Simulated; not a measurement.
# AlC23, r2SCAN: a self-consistent calculation at fixed positions

Program: an electronic-structure code (development build), plane waves with its own PAW datasets. The cell is a crystal's, with a point defect. It was generated, and needn't be a real material.

## Input

Lengths are in Å, energies in eV and positions fractional. Keys for the starting density, mixing and convergence are left out.

```yaml
crystal:
  lattice:
    - [0.0, 3.57390533, 3.57390533]
    - [3.57390533, 0.0, 3.57390533]
    - [5.360858, 5.360858, 0.0]
  atoms:
    - { symbol: Al, position: [0.0, 0.0, 0.0] }
    - { symbol: C, position: [0.0, 0.0, 0.333333333] }
    - { symbol: C, position: [0.0, 0.0, 0.666666667] }
    - { symbol: C, position: [0.0, 0.5, 0.0] }
    - { symbol: C, position: [0.0, 0.5, 0.333333333] }
    - { symbol: C, position: [0.0, 0.5, 0.666666667] }
    - { symbol: C, position: [0.5, 0.0, 0.0] }
    - { symbol: C, position: [0.5, 0.0, 0.333333333] }
    - { symbol: C, position: [0.5, 0.0, 0.666666667] }
    - { symbol: C, position: [0.5, 0.5, 0.0] }
    - { symbol: C, position: [0.5, 0.5, 0.333333333] }
    - { symbol: C, position: [0.5, 0.5, 0.666666667] }
    - { symbol: C, position: [0.125, 0.125, 0.083333333], spin: 0.25 }
    - { symbol: C, position: [0.125, 0.125, 0.416666667] }
    - { symbol: C, position: [0.125, 0.125, 0.75], spin: 0.25 }
    - { symbol: C, position: [0.125, 0.625, 0.083333333], spin: 0.25 }
    - { symbol: C, position: [0.125, 0.625, 0.416666667] }
    - { symbol: C, position: [0.125, 0.625, 0.75] }
    - { symbol: C, position: [0.625, 0.125, 0.083333333], spin: 0.25 }
    - { symbol: C, position: [0.625, 0.125, 0.416666667] }
    - { symbol: C, position: [0.625, 0.125, 0.75] }
    - { symbol: C, position: [0.625, 0.625, 0.083333333] }
    - { symbol: C, position: [0.625, 0.625, 0.416666667] }
    - { symbol: C, position: [0.625, 0.625, 0.75] }
kpoints:
  mp_grid: { grid: [4, 4, 3], shift: [0.5, 0.5, 0.5] }
magnetization:
  spin_polarized: true
scf:
  occupations: { method: fermi_dirac }
hamiltonian:
  pseudopotentials: { kind: paw }
  xc: r2scan
basis:
  ecutwfc: 500
```

## Result

- Free energy: -6311.9803 eV per cell, -262.9992 eV per atom (its zero depends on the PAW datasets)
- Energy extrapolated to zero smearing: -6311.9440 eV per cell
- Valence electrons: 95
- k-points at the start of the run: 16
- Spin: collinear, with every site's spin moment under 0.01 μB

Electrons near each atom are the smooth valence density's integral over a sphere (radii in Å: Al 1.40, C 1.06). The spheres may overlap, only waves up to 11 Å⁻¹ are summed, and the values aren't ionic charges.

| Atom | Electrons |
|---|---|
| Al 1 | 6.90 |
| C 2 | 4.69 |
| C 3 | 4.69 |
| C 4 | 4.68 |
| C 5 | 4.69 |
| C 6 | 4.69 |
| C 7 | 4.68 |
| C 8 | 4.69 |
| C 9 | 4.69 |
| C 10 | 4.68 |
| C 11 | 4.69 |
| C 12 | 4.69 |
| C 13 | 4.82 |
| C 14 | 4.69 |
| C 15 | 4.86 |
| C 16 | 4.83 |
| C 17 | 4.69 |
| C 18 | 4.70 |
| C 19 | 4.83 |
| C 20 | 4.69 |
| C 21 | 4.70 |
| C 22 | 4.70 |
| C 23 | 4.69 |
| C 24 | 4.70 |

Long-wave Fourier components of the smooth valence density, as its integral over the cell times exp(-iG·r), in electrons:

| h k l | d, Å | Re | Im |
|---|---|---|---|
| 0 0 1 | 6.190 | -1.17 | -0.01 |
| 1 1 1 | 4.377 | -1.30 | 0.06 |
| 0 1 1 | 4.127 | -1.37 | -0.01 |
| 1 0 1 | 4.127 | -1.37 | -0.01 |
| 0 1 0 | 4.127 | -1.31 | -0.12 |
| 1 0 0 | 4.127 | -1.31 | -0.12 |
| 1 1 2 | 3.574 | -1.40 | 0.14 |
| 1 1 0 | 3.574 | -1.48 | -0.01 |
| 0 0 2 | 3.095 | -1.49 | -0.23 |
| 0 1 2 | 3.003 | -1.57 | -0.01 |
| 1 0 2 | 3.003 | -1.57 | -0.01 |
| 0 1 -1 | 3.003 | -1.47 | -0.09 |
| 1 0 -1 | 3.003 | -1.47 | -0.09 |
| 1 1 3 | 2.527 | -1.44 | 0.01 |

This state isn't known to be the ground state.
